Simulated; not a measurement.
# As2IO4Lu, a composed functional: a self-consistent calculation at fixed positions

Program: an electronic-structure code (development build), plane waves with its own PAW datasets. The cell is a known structure type with other elements put in, then strained and with its atoms displaced. It was generated, and needn't be a real material.

## Input

Lengths are in Å, energies in eV and positions fractional. Keys for the starting density, mixing and convergence are left out.

```yaml
crystal:
  lattice:
    - [3.764001, 0.044056, -0.043296]
    - [0.044056, 3.809406, 0.023939]
    - [-0.10674, 0.059019, 9.339678]
  atoms:
    - { symbol: As, position: [0.504208, 0.50712, 0.747401] }
    - { symbol: As, position: [0.51489, 0.529639, 0.258575] }
    - { symbol: I, position: [0.041862, 0.995738, 0.479586] }
    - { symbol: O, position: [0.457828, 0.002197, 0.858246] }
    - { symbol: O, position: [0.952222, 0.482061, 0.866115] }
    - { symbol: O, position: [0.446331, 0.969528, 0.145708] }
    - { symbol: O, position: [0.004791, 0.524057, 0.143859] }
    - { symbol: Lu, position: [0.961499, 0.014699, 0.007072] }
kpoints:
  mp_grid: { grid: [5, 5, 2], shift: [0.0, 0.5, 0.5] }
magnetization:
  spin_polarized: false
scf:
  occupations: { method: fermi_dirac }
  lower_state_search: "off"
hamiltonian:
  pseudopotentials: { kind: paw }
  xc: { exchange: rpbe, correlation: lda }
basis:
  ecutwfc: 420
```

## Result

- Free energy: -34518.5511 eV per cell, -4314.8189 eV per atom (its zero depends on the PAW datasets)
- Energy extrapolated to zero smearing: -34518.5465 eV per cell
- Valence electrons: 96
- k-points at the start of the run: 25
- Spin: not polarised

Electrons near each atom are the smooth valence density's integral over a sphere (radii in Å: As 1.40, I 1.40, O 0.95, Lu 1.40). The spheres may overlap, only waves up to 11 Å⁻¹ are summed, and the values aren't ionic charges.

| Atom | Electrons |
|---|---|
| As 1 | 13.67 |
| As 2 | 13.74 |
| I 3 | 15.14 |
| O 4 | 5.67 |
| O 5 | 5.70 |
| O 6 | 5.73 |
| O 7 | 5.70 |
| Lu 8 | 23.03 |

Long-wave Fourier components of the smooth valence density, as its integral over the cell times exp(-iG·r), in electrons:

| h k l | d, Å | Re | Im |
|---|---|---|---|
| 0 0 1 | 9.337 | 21.6 | -3.43 |
| 0 0 2 | 4.669 | 5.08 | 2.67 |
| 0 1 0 | 3.808 | 9.24 | 2.21 |
| 1 0 0 | 3.763 | 8.37 | 1.15 |
| 0 1 1 | 3.542 | 11.1 | -3.82 |
| 1 0 -1 | 3.518 | 9.30 | 9.13 |
| 0 1 -1 | 3.510 | 4.62 | 0.77 |
| 1 0 1 | 3.462 | 7.44 | 3.82 |
| 0 0 3 | 3.112 | -6.50 | -5.34 |
| 0 1 2 | 2.970 | 47.3 | -3.46 |
| 1 0 -2 | 2.963 | 46.8 | 0.94 |
| 0 1 -2 | 2.932 | 43.5 | -4.08 |
| 1 0 2 | 2.897 | 44.3 | 0.97 |
| 1 1 0 | 2.709 | 27.3 | -7.09 |

This state isn't known to be the ground state.
